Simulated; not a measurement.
# CeS, r2SCAN: a self-consistent calculation at fixed positions

Program: an electronic-structure code (development build), plane waves with its own PAW datasets. The cell is disordered. It was generated, and needn't be a real material.

## Input

Lengths are in Å, energies in eV and positions fractional. Keys for the starting density, mixing and convergence are left out.

```yaml
crystal:
  lattice:
    - [3.605055, 0.030598, -0.185283]
    - [0.3566, 3.789001, -0.086909]
    - [0.740912, 0.11319, 3.79536]
  atoms:
    - { symbol: Ce, position: [0.310262, 0.046665, 0.762658] }
    - { symbol: S, position: [0.83901, 0.450029, 0.314938] }
kpoints:
  mp_grid: { grid: [5, 5, 5], shift: [0.0, 0.5, 0.0] }
magnetization:
  spin_polarized: false
scf:
  occupations: { method: fermi_dirac, width: 0.0104 }
  lower_state_search: standard
hamiltonian:
  pseudopotentials: { kind: paw }
  xc: r2scan
basis:
  ecutwfc: 500
```

## Result

- Free energy: -7498.5847 eV per cell, -3749.2923 eV per atom (its zero depends on the PAW datasets)
- Energy extrapolated to zero smearing: -7498.5828 eV per cell
- Valence electrons: 18
- k-points at the start of the run: 63
- Spin: not polarised

Electrons near each atom are the smooth valence density's integral over a sphere (radii in Å: Ce 1.40, S 1.32). The spheres may overlap, only waves up to 11 Å⁻¹ are summed, and the values aren't ionic charges.

| Atom | Electrons |
|---|---|
| Ce 1 | 9.30 |
| S 2 | 5.34 |

Long-wave Fourier components of the smooth valence density, as the integral over the cell of the density times exp(-iG·r), in electrons:

| h k l | d, Å | Re | Im |
|---|---|---|---|
| 0 0 1 | 3.830 | -1.01 | 3.00 |
| 0 1 0 | 3.786 | 2.54 | -3.03 |
| 1 0 0 | 3.556 | -0.30 | -2.49 |
| 1 0 1 | 2.808 | 4.97 | -3.74 |
| 1 1 0 | 2.733 | -2.89 | -5.12 |
| 0 1 1 | 2.706 | 1.58 | 5.72 |
| 0 1 -1 | 2.679 | 0.63 | -5.23 |
| 1 -1 0 | 2.471 | -1.58 | -4.06 |
| 1 0 -1 | 2.442 | -4.42 | 1.11 |
| 1 1 1 | 2.356 | 0.79 | -0.94 |
| 1 -1 1 | 2.167 | 1.73 | 0.62 |
| 1 1 -1 | 2.113 | -0.65 | 1.16 |
| 1 -1 -1 | 1.996 | -0.89 | -0.29 |
| 0 0 2 | 1.915 | -1.69 | 0.64 |

This state isn't known to be the ground state. Spin polarisation was switched off, and a magnetic state may lie much lower.
